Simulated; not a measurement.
# As2I6, revPBE: a self-consistent calculation at fixed positions

Program: an electronic-structure code (development build), plane waves with its own PAW datasets. The cell is a crystal's, with a point defect. It was generated, and needn't be a real material.

## Input

Lengths are in Å, energies in eV and positions fractional. Keys for the starting density, mixing and convergence are left out.

```yaml
crystal:
  lattice:
    - [3.36408, -2.671281, -6.11]
    - [0.114688, 3.984266, -5.915499]
    - [5.243626, 6.62762, 0.017294]
  atoms:
    - { symbol: As, position: [0.18382, 0.644678, 0.533024] }
    - { symbol: I, position: [0.833901, 0.355806, 0.394241] }
    - { symbol: I, position: [0.476922, 0.746577, 0.264021] }
    - { symbol: I, position: [0.773119, 0.141688, 0.290089] }
    - { symbol: I, position: [0.087091, 0.539535, 0.276522] }
    - { symbol: I, position: [0.526245, 0.246141, 0.763867] }
    - { symbol: As, position: [0.241705, 0.83081, 0.74659] }
    - { symbol: I, position: [0.98483, 0.489369, 0.747387] }
kpoints:
  mp_grid: { grid: [3, 4, 3], shift: [0.5, 0.5, 0.0] }
magnetization:
  spin_polarized: false
scf:
  occupations: { method: cold, width: 0.0101 }
  lower_state_search: "off"
hamiltonian:
  pseudopotentials: { kind: paw }
  xc: revpbe
basis:
  ecutwfc: 420
```

## Result

- Free energy: -54829.2729 eV per cell, -6853.6591 eV per atom (its zero depends on the PAW datasets)
- Energy extrapolated to zero smearing: -54829.2729 eV per cell
- Valence electrons: 132
- k-points at the start of the run: 18
- Spin: not polarised

Electrons near each atom are the smooth valence density's integral over a sphere (radii in Å: As 1.40, I 1.40). The spheres may overlap, only waves up to 11 Å⁻¹ are summed, and the values aren't ionic charges.

| Atom | Electrons |
|---|---|
| As 1 | 13.94 |
| I 2 | 15.47 |
| I 3 | 15.23 |
| I 4 | 15.38 |
| I 5 | 15.17 |
| I 6 | 15.12 |
| As 7 | 13.56 |
| I 8 | 15.11 |

Long-wave Fourier components of the smooth valence density, as its integral over the cell times exp(-iG·r), in electrons:

| h k l | d, Å | Re | Im |
|---|---|---|---|
| 0 0 1 | 7.259 | -32.3 | -7.14 |
| 1 0 0 | 6.266 | 13.7 | -4.50 |
| 0 1 1 | 6.030 | 17.1 | -0.28 |
| 1 1 0 | 5.987 | 15.8 | 7.98 |
| 1 0 -1 | 5.581 | -37.0 | 2.75 |
| 1 1 1 | 5.516 | -24.9 | -8.32 |
| 0 1 0 | 5.355 | -29.1 | 2.09 |
| 1 0 1 | 4.196 | 9.12 | -1.57 |
| 0 1 2 | 4.149 | 20.5 | -2.28 |
| 1 1 -1 | 4.053 | 1.34 | 3.75 |
| 2 1 0 | 3.730 | -7.46 | 6.53 |
| 1 -1 -1 | 3.699 | -16.0 | -7.72 |
| 1 1 2 | 3.632 | 11.2 | 4.66 |
| 0 0 2 | 3.629 | -54.0 | 19.3 |

This state isn't known to be the ground state.
